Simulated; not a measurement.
# Mn2Sb2S4Br2, r2SCAN: a self-consistent calculation at fixed positions

Program: an electronic-structure code (development build), plane waves with its own PAW datasets. The cell is a crystal's, with a point defect. It was generated, and needn't be a real material.

## Input

Lengths are in Å, energies in eV and positions fractional. Keys for the starting density, mixing and convergence are left out.

```yaml
crystal:
  lattice:
    - [0.014426, 3.777394, 0.02345]
    - [6.09461, -1.864968, -0.082233]
    - [0.267807, -0.057733, -9.04288]
  atoms:
    - { symbol: Mn, position: [0.013593, 0.042636, 0.501691] }
    - { symbol: Sb, position: [0.289311, 0.571895, 0.817634] }
    - { symbol: Sb, position: [0.709848, 0.450747, 0.184581] }
    - { symbol: S, position: [0.923437, 0.851157, 0.74518] }
    - { symbol: S, position: [0.099441, 0.169728, 0.238957] }
    - { symbol: Br, position: [0.312571, 0.72486, 0.430736] }
    - { symbol: Br, position: [0.592931, 0.248377, 0.564742] }
    - { symbol: Mn, position: [0.360586, 0.697697, 0.05719] }
    - { symbol: S, position: [0.580354, 0.275913, 0.972251] }
    - { symbol: S, position: [0.01174, 0.013226, 0.995879] }
kpoints:
  mp_grid: { grid: [5, 3, 2], shift: [0.5, 0.5, 0.0] }
magnetization:
  spin_polarized: false
scf:
  occupations: { method: gaussian, width: 0.1163 }
  lower_state_search: "off"
hamiltonian:
  pseudopotentials: { kind: paw }
  xc: r2scan
total_charge: -2
basis:
  ecutwfc: 500
```

## Result

- Free energy: -29992.3682 eV per cell, -2999.2368 eV per atom (its zero depends on the PAW datasets)
- Energy extrapolated to zero smearing: -29992.3411 eV per cell
- Valence electrons: 100
- k-points at the start of the run: 16
- Spin: not polarised

Electrons near each atom are the smooth valence density's integral over a sphere (radii in Å: Mn 1.40, Sb 1.40, S 1.32, Br 1.40). The spheres may overlap, only waves up to 11 Å⁻¹ are summed, and the values aren't ionic charges.

| Atom | Electrons |
|---|---|
| Mn 1 | 14.62 |
| Sb 2 | 13.31 |
| Sb 3 | 13.47 |
| S 4 | 5.43 |
| S 5 | 5.48 |
| Br 6 | 6.19 |
| Br 7 | 6.36 |
| Mn 8 | 14.68 |
| S 9 | 5.63 |
| S 10 | 5.35 |

Long-wave Fourier components of the smooth valence density, as its integral over the cell times exp(-iG·r), in electrons:

| h k l | d, Å | Re | Im |
|---|---|---|---|
| 0 0 1 | 9.039 | 9.87 | -4.02 |
| 0 1 0 | 6.097 | -6.66 | 5.36 |
| 0 1 1 | 5.154 | -27.6 | 13.9 |
| 0 1 -1 | 4.961 | -14.7 | 7.65 |
| 0 0 2 | 4.519 | 12.8 | -7.33 |
| 0 1 2 | 3.704 | 16.5 | 2.68 |
| 1 0 0 | 3.616 | 0.60 | -10.4 |
| 1 -1 0 | 3.600 | 5.59 | 7.53 |
| 0 1 -2 | 3.561 | 22.5 | -0.51 |
| 1 -1 -1 | 3.373 | -1.72 | 4.12 |
| 1 0 -1 | 3.358 | -23.9 | -6.84 |
| 1 0 1 | 3.357 | -6.87 | -3.02 |
| 1 -1 1 | 3.317 | -19.9 | 6.46 |
| 0 2 0 | 3.049 | 5.69 | -14.1 |

This state isn't known to be the ground state.
